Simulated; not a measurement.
# Re2Mn2O8Ni, r2SCAN: a self-consistent calculation at fixed positions

Program: an electronic-structure code (development build), plane waves with its own PAW datasets. The cell is a crystal's, with a point defect. It was generated, and needn't be a real material.

## Input

Lengths are in Å, energies in eV and positions fractional. Keys for the starting density, mixing and convergence are left out.

```yaml
crystal:
  lattice:
    - [4.916076, -0.052825, 0.023764]
    - [-0.06195, 5.792714, 0.051573]
    - [-0.225504, 0.049162, 5.018872]
  atoms:
    - { symbol: Re, position: [0.9881, 0.16168, 0.272392] }
    - { symbol: Re, position: [0.999215, 0.857066, 0.749121] }
    - { symbol: Mn, position: [0.520818, 0.673269, 0.257702] }
    - { symbol: Mn, position: [0.511808, 0.303185, 0.764771] }
    - { symbol: O, position: [0.202071, 0.107972, 0.913456] }
    - { symbol: O, position: [0.810948, 0.102231, 0.542917] }
    - { symbol: O, position: [0.772026, 0.907428, 0.060807] }
    - { symbol: O, position: [0.205492, 0.901438, 0.42581] }
    - { symbol: O, position: [0.262823, 0.367544, 0.410246] }
    - { symbol: O, position: [0.74043, 0.354144, 0.104046] }
    - { symbol: O, position: [0.73539, 0.625575, 0.605334] }
    - { symbol: O, position: [0.250762, 0.613197, 0.877715] }
    - { symbol: Ni, position: [0.035079, 0.687805, 0.180516] }
kpoints:
  mp_grid: { grid: [4, 3, 4], shift: [0.5, 0.5, 0.0] }
magnetization:
  spin_polarized: false
scf:
  occupations: { method: fermi_dirac, width: 0.012 }
  lower_state_search: "off"
hamiltonian:
  pseudopotentials: { kind: paw }
  xc: r2scan
basis:
  ecutwfc: 500
```

## Result

- Free energy: -39953.6887 eV per cell, -3073.3607 eV per atom (its zero depends on the PAW datasets)
- Energy extrapolated to zero smearing: -39953.6866 eV per cell
- Valence electrons: 126
- k-points at the start of the run: 24
- Spin: not polarised

Electrons near each atom are the smooth valence density's integral over a sphere (radii in Å: Re 1.40, Mn 1.40, O 0.95, Ni 1.38). The spheres may overlap, only waves up to 11 Å⁻¹ are summed, and the values aren't ionic charges.

| Atom | Electrons |
|---|---|
| Re 1 | 15.09 |
| Re 2 | 14.50 |
| Mn 3 | 14.38 |
| Mn 4 | 14.27 |
| O 5 | 5.76 |
| O 6 | 6.04 |
| O 7 | 5.81 |
| O 8 | 5.84 |
| O 9 | 5.69 |
| O 10 | 5.74 |
| O 11 | 5.67 |
| O 12 | 5.66 |
| Ni 13 | 18.37 |

Long-wave Fourier components of the smooth valence density, as its integral over the cell times exp(-iG·r), in electrons:

| h k l | d, Å | Re | Im |
|---|---|---|---|
| 0 1 0 | 5.791 | -0.05 | 12.2 |
| 0 0 1 | 5.019 | 4.66 | -13.7 |
| 1 0 0 | 4.911 | 17.7 | -0.07 |
| 0 1 1 | 3.828 | 10.6 | 11.4 |
| 1 -1 0 | 3.784 | 17.1 | -11.5 |
| 0 1 -1 | 3.759 | -16.5 | -1.08 |
| 1 1 0 | 3.708 | 22.5 | 14.1 |
| 1 0 -1 | 3.582 | 3.42 | 11.7 |
| 1 0 1 | 3.443 | 3.57 | -12.6 |
| 1 -1 -1 | 3.086 | -26.9 | -13.2 |
| 1 1 -1 | 3.009 | 16.5 | 6.98 |
| 1 -1 1 | 2.962 | 13.9 | 0.13 |
| 1 1 1 | 2.957 | -19.1 | 10.4 |
| 0 2 0 | 2.896 | -24.1 | -11.2 |

This state isn't known to be the ground state.
